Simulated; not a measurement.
# FeI2, a composed functional: a self-consistent calculation at fixed positions

Program: an electronic-structure code (development build), plane waves with its own PAW datasets. The cell is a slab in vacuum. It was generated, and needn't be a real material.

## Input

Lengths are in Å, energies in eV and positions fractional. Keys for the starting density, mixing and convergence are left out.

```yaml
crystal:
  lattice:
    - [6.708281, 0.0, 0.0]
    - [-0.015645, 4.171174, 0.0]
    - [0.0, 0.0, 19.6609479]
  atoms:
    - { symbol: Fe, position: [0.982995, 0.02656, 0.43232911] }
    - { symbol: I, position: [0.256273, 0.549905, 0.49375439] }
    - { symbol: I, position: [0.746085, 0.128681, 0.5676709] }
kpoints:
  mp_grid: { grid: [3, 4, 1], shift: [0.0, 0.0, 0.0] }
magnetization:
  spin_polarized: false
scf:
  occupations: { method: fermi_dirac }
  lower_state_search: "off"
hamiltonian:
  pseudopotentials: { kind: paw }
  xc:
    exchange: { pbe: { weight: 1.0, kappa: 0.855, mu: 0.2161 } }
    correlation: pbesol
efield:
  axis: 3
  dipole_correction: true
basis:
  ecutwfc: 420
```

## Result

- Free energy: -19522.0116 eV per cell, -6507.3372 eV per atom (its zero depends on the PAW datasets)
- Energy extrapolated to zero smearing: -19521.7883 eV per cell
- Valence electrons: 50
- k-points at the start of the run: 7
- Spin: not polarised

Electrons near each atom are the smooth valence density's integral over a sphere (radii in Å: Fe 1.40, I 1.40). The spheres may overlap, only waves up to 11 Å⁻¹ are summed, and the values aren't ionic charges.

| Atom | Electrons |
|---|---|
| Fe 1 | 14.80 |
| I 2 | 14.94 |
| I 3 | 14.94 |

Long-wave Fourier components of the smooth valence density, as its integral over the cell times exp(-iG·r), in electrons:

| h k l | d, Å | Re | Im |
|---|---|---|---|
| 0 0 1 | 19.661 | -46.5 | -0.19 |
| 0 0 2 | 9.831 | 36.8 | 0.63 |
| 1 0 0 | 6.708 | 13.6 | 1.53 |
| 0 0 3 | 6.554 | -23.7 | -1.41 |
| 1 0 1 | 6.349 | -18.4 | -6.08 |
| 1 0 -1 | 6.349 | -6.11 | 5.91 |
| 1 0 2 | 5.541 | 19.4 | 6.90 |
| 1 0 -2 | 5.541 | -2.29 | -14.5 |
| 0 0 4 | 4.915 | 10.1 | 2.32 |
| 1 0 3 | 4.688 | -16.5 | -4.24 |
| 1 0 -3 | 4.688 | 9.75 | 22.0 |
| 0 1 0 | 4.171 | 9.56 | -7.40 |
| 0 1 1 | 4.080 | -4.66 | 5.14 |
| 0 1 -1 | 4.080 | -10.6 | 7.54 |

This state isn't known to be the ground state.
